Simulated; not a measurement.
# Au, r2SCAN: a self-consistent calculation at fixed positions

Program: an electronic-structure code (development build), plane waves with its own PAW datasets. The cell is a known structure type with other elements put in, then strained and with its atoms displaced. It was generated, and needn't be a real material.

## Input

Lengths are in Å, energies in eV and positions fractional. Keys for the starting density, mixing and convergence are left out.

```yaml
crystal:
  lattice:
    - [-0.01015, 2.009404, 2.011603]
    - [1.981217, 0.009554, 1.991899]
    - [2.003072, 2.011555, -0.012301]
  atoms:
    - { symbol: Au, position: [0.0001, 0.006122, 0.012877] }
kpoints:
  mp_grid: { grid: [8, 8, 8], shift: [0.0, 0.0, 0.5] }
magnetization:
  spin_polarized: false
scf:
  occupations: { method: fermi_dirac, width: 0.1238 }
  lower_state_search: "off"
hamiltonian:
  pseudopotentials: { kind: paw }
  xc: r2scan
basis:
  ecutwfc: 500
```

## Result

- Free energy: -13163.4426 eV per cell, -13163.4426 eV per atom (its zero depends on the PAW datasets)
- Energy extrapolated to zero smearing: -13163.4363 eV per cell
- Valence electrons: 19
- k-points at the start of the run: 256
- Spin: not polarised

Electrons near each atom are the smooth valence density's integral over a sphere (radii in Å: Au 1.40). The spheres may overlap, only waves up to 11 Å⁻¹ are summed, and the values aren't ionic charges.

| Atom | Electrons |
|---|---|
| Au 1 | 18.00 |

Long-wave Fourier components of the smooth valence density, as its integral over the cell times exp(-iG·r), in electrons:

| h k l | d, Å | Re | Im |
|---|---|---|---|
| 0 0 1 | 2.328 | 8.86 | -0.72 |
| 1 0 0 | 2.324 | 8.87 | -0.01 |
| 1 1 1 | 2.308 | 8.73 | -1.05 |
| 0 1 0 | 2.294 | 8.71 | -0.34 |
| 1 1 0 | 2.008 | 7.12 | -0.28 |
| 1 0 1 | 2.006 | 7.09 | -0.58 |
| 0 1 1 | 1.997 | 7.01 | -0.84 |
| 1 0 -1 | 1.427 | 3.26 | 0.26 |
| 2 1 1 | 1.422 | 3.21 | -0.39 |
| 1 1 2 | 1.419 | 3.15 | -0.64 |
| 0 1 -1 | 1.416 | 3.19 | 0.14 |
| 1 -1 0 | 1.411 | 3.16 | 0.12 |
| 1 2 1 | 1.405 | 3.08 | -0.49 |
| 2 1 0 | 1.216 | 1.80 | -0.07 |

This state isn't known to be the ground state.
